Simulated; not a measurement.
# RbHgF3, HSE06: a self-consistent calculation at fixed positions

Program: an electronic-structure code (development build), plane waves with its own PAW datasets. The cell is strained, with displaced atoms. It was generated, and needn't be a real material.

## Input

Lengths are in Å, energies in eV and positions fractional. Keys for the starting density, mixing and convergence are left out.

```yaml
crystal:
  lattice:
    - [4.569809, 0.002492, -0.077456]
    - [0.002492, 4.664292, 0.001299]
    - [-0.077456, 0.001299, 4.523133]
  atoms:
    - { symbol: Rb, position: [0.989311, 0.048267, 0.016312] }
    - { symbol: Hg, position: [0.480443, 0.476349, 0.557005] }
    - { symbol: F, position: [0.016134, 0.463528, 0.577224] }
    - { symbol: F, position: [0.453573, 0.950791, 0.535444] }
    - { symbol: F, position: [0.470829, 0.484065, 0.921121] }
kpoints:
  mp_grid: { grid: [2, 2, 2], shift: [0, 0, 0] }
magnetization:
  spin_polarized: false
scf:
  occupations: { method: fermi_dirac }
hamiltonian:
  pseudopotentials: { kind: paw }
  xc: hse06
basis:
  ecutwfc: 420
```

## Result

The hybrid ran on the mesh above. Its free energy and density were then corrected to a 4×4×4 mesh, by adding the change that a PBE run showed between the two meshes.

- Free energy: -19508.4104 eV per cell, -3901.6821 eV per atom (its zero depends on the PAW datasets)
- Valence electrons: 50
- k-points at the start of the run: 8
- Spin: not polarised

Electrons near each atom are the smooth valence density's integral over a sphere (radii in Å: Rb 1.40, Hg 1.40, F 0.96). The spheres may overlap, only waves up to 11 Å⁻¹ are summed, and the values aren't ionic charges.

| Atom | Electrons |
|---|---|
| Rb 1 | 7.44 |
| Hg 2 | 19.49 |
| F 3 | 6.74 |
| F 4 | 6.71 |
| F 5 | 7.09 |

Long-wave Fourier components of the smooth valence density, as the integral over the cell of the density times exp(-iG·r), in electrons:

| h k l | d, Å | Re | Im |
|---|---|---|---|
| 0 1 0 | 4.664 | -16.4 | -4.39 |
| 1 0 0 | 4.568 | -15.7 | -5.21 |
| 0 0 1 | 4.521 | -15.2 | 12.4 |
| 1 0 -1 | 3.269 | 10.6 | 9.34 |
| 1 1 0 | 3.265 | 12.3 | 0.04 |
| 1 -1 0 | 3.262 | 12.0 | 3.75 |
| 0 1 1 | 3.247 | 12.3 | -9.74 |
| 0 1 -1 | 3.245 | 10.2 | 8.59 |
| 1 0 1 | 3.160 | 13.6 | -3.20 |
| 1 1 -1 | 2.678 | 7.19 | -1.40 |
| 1 -1 -1 | 2.677 | 7.37 | -2.22 |
| 1 1 1 | 2.618 | 5.37 | 3.48 |
| 1 -1 1 | 2.615 | 5.79 | 2.91 |
| 0 2 0 | 2.332 | 24.1 | 7.02 |

This state isn't known to be the ground state.
